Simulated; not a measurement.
# K2Yb2Si2S8, r2SCAN: a self-consistent calculation at fixed positions

Program: an electronic-structure code (development build), plane waves with its own PAW datasets. The cell matches entry 8102900 of the Crystallography Open Database, at 1.007 times its volume per atom.

## Input

Lengths are in Å, energies in eV and positions fractional. Keys for the starting density, mixing and convergence are left out.

```yaml
crystal:
  lattice:
    - [6.330725, 0.0, 0.0]
    - [0.0, 6.572287, 0.0]
    - [-2.667304, 0.0, 8.166425]
  atoms:
    - { symbol: K, position: [0.2699, 0.1877, 0.0642] }
    - { symbol: K, position: [0.7301, 0.6877, 0.9358] }
    - { symbol: Yb, position: [0.23071, 0.16631, 0.54946] }
    - { symbol: Yb, position: [0.76929, 0.66631, 0.45054] }
    - { symbol: Si, position: [0.2179, 0.7034, 0.326] }
    - { symbol: Si, position: [0.7821, 0.2034, 0.674] }
    - { symbol: S, position: [0.0175, 0.4392, 0.2998] }
    - { symbol: S, position: [0.9825, 0.9392, 0.7002] }
    - { symbol: S, position: [0.9751, 0.9384, 0.2815] }
    - { symbol: S, position: [0.0249, 0.4384, 0.7185] }
    - { symbol: S, position: [0.5833, 0.2025, 0.8298] }
    - { symbol: S, position: [0.4167, 0.7025, 0.1702] }
    - { symbol: S, position: [0.4254, 0.7592, 0.569] }
    - { symbol: S, position: [0.5746, 0.2592, 0.431] }
kpoints:
  mp_grid: { grid: [3, 3, 3], shift: [0.0, 0.0, 0.0] }
magnetization:
  spin_polarized: false
scf:
  occupations: { method: fermi_dirac, width: 0.0197 }
  lower_state_search: standard
hamiltonian:
  pseudopotentials: { kind: paw }
  xc: r2scan
basis:
  ecutwfc: 500
```

## Result

- Free energy: -39241.6416 eV per cell, -2802.9744 eV per atom (its zero depends on the PAW datasets)
- Energy extrapolated to zero smearing: -39241.6225 eV per cell
- Valence electrons: 122
- k-points at the start of the run: 10
- Spin: not polarised

Electrons near each atom are the smooth valence density's integral over a sphere (radii in Å: K 1.40, Yb 1.40, Si 1.40, S 1.32). The spheres may overlap, only waves up to 11 Å⁻¹ are summed, and the values aren't ionic charges.

| Atom | Electrons |
|---|---|
| K 1 | 7.81 |
| K 2 | 7.81 |
| Yb 3 | 21.95 |
| Yb 4 | 21.95 |
| Si 5 | 4.19 |
| Si 6 | 4.19 |
| S 7 | 5.48 |
| S 8 | 5.48 |
| S 9 | 5.47 |
| S 10 | 5.47 |
| S 11 | 5.45 |
| S 12 | 5.45 |
| S 13 | 5.48 |
| S 14 | 5.48 |

Long-wave Fourier components of the smooth valence density, as its integral over the cell times exp(-iG·r), in electrons:

| h k l | d, Å | Re | Im |
|---|---|---|---|
| 0 0 1 | 8.166 | -40.9 | 0.00 |
| 1 0 0 | 6.018 | 6.55 | 0.00 |
| 1 0 -1 | 5.776 | -8.41 | 0.00 |
| 0 1 1 | 5.120 | 13.9 | 7.78 |
| 0 1 -1 | 5.120 | -13.9 | -7.78 |
| 1 1 0 | 4.438 | -34.7 | -20.2 |
| 1 -1 0 | 4.438 | 34.7 | -20.2 |
| 1 1 -1 | 4.339 | 18.1 | 14.7 |
| 1 -1 -1 | 4.339 | -18.1 | 14.7 |
| 1 0 1 | 4.255 | -5.48 | 0.00 |
| 0 0 2 | 4.083 | 24.6 | 0.00 |
| 1 0 -2 | 4.006 | 21.8 | 0.00 |
| 1 1 1 | 3.572 | 17.1 | 12.1 |
| 1 -1 1 | 3.572 | -17.1 | 12.1 |

This state isn't known to be the ground state.
